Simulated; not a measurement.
# Ga4P4, PBE: a self-consistent calculation at fixed positions

Program: an electronic-structure code (development build), plane waves with its own PAW datasets. The cell is strained, with displaced atoms. It was generated, and needn't be a real material.

## Input

Lengths are in Å, energies in eV and positions fractional. Keys for the starting density, mixing and convergence are left out.

```yaml
crystal:
  lattice:
    - [-5.703952, -0.020779, 0.071557]
    - [-0.071557, -0.043893, 5.432342]
    - [2.836976, 5.476609, 2.6365]
  atoms:
    - { symbol: Ga, position: [0.040216, 0.0481, 0.988775] }
    - { symbol: Ga, position: [0.525223, 0.47094, 0.021112] }
    - { symbol: Ga, position: [0.756467, 0.777899, 0.484331] }
    - { symbol: Ga, position: [0.218545, 0.244343, 0.488519] }
    - { symbol: P, position: [0.854355, 0.074043, 0.257815] }
    - { symbol: P, position: [0.411273, 0.603136, 0.284208] }
    - { symbol: P, position: [0.688521, 0.875747, 0.817504] }
    - { symbol: P, position: [0.123661, 0.38661, 0.730217] }
kpoints:
  mp_grid: { grid: [4, 4, 4], shift: [0.5, 0.0, 0.0] }
magnetization:
  spin_polarized: false
scf:
  occupations: { method: fermi_dirac }
  lower_state_search: "off"
hamiltonian:
  pseudopotentials: { kind: paw }
  xc: pbe
basis:
  ecutwfc: 420
```

## Result

- Free energy: -18155.7663 eV per cell, -2269.4708 eV per atom (its zero depends on the PAW datasets)
- Energy extrapolated to zero smearing: -18155.7648 eV per cell
- Valence electrons: 72
- k-points at the start of the run: 32
- Spin: not polarised

Electrons near each atom are the smooth valence density's integral over a sphere (radii in Å: Ga 1.40, P 1.39). The spheres may overlap, only waves up to 11 Å⁻¹ are summed, and the values aren't ionic charges.

| Atom | Electrons |
|---|---|
| Ga 1 | 12.27 |
| Ga 2 | 12.09 |
| Ga 3 | 12.49 |
| Ga 4 | 12.07 |
| P 5 | 4.91 |
| P 6 | 4.53 |
| P 7 | 4.43 |
| P 8 | 4.72 |

Long-wave Fourier components of the smooth valence density, as its integral over the cell times exp(-iG·r), in electrons:

| h k l | d, Å | Re | Im |
|---|---|---|---|
| 0 0 1 | 5.487 | 0.04 | -2.85 |
| 1 0 -1 | 5.075 | -4.25 | -3.39 |
| 1 0 0 | 5.045 | 2.73 | 0.95 |
| 0 1 0 | 4.898 | 2.18 | -4.67 |
| 0 1 1 | 4.837 | -0.05 | -2.90 |
| 1 1 0 | 3.984 | -1.07 | -3.05 |
| 1 -1 -1 | 3.883 | -0.14 | -2.88 |
| 1 1 -1 | 3.250 | 34.4 | 2.88 |
| 1 1 1 | 3.199 | 34.6 | -11.1 |
| 1 -1 0 | 3.180 | 38.3 | 7.86 |
| 1 -1 -2 | 3.160 | 37.6 | -9.77 |
| 1 0 -2 | 3.089 | 2.82 | -3.83 |
| 1 0 1 | 3.069 | -1.55 | 2.69 |
| 0 1 -1 | 3.057 | -1.72 | -4.88 |

This state isn't known to be the ground state.
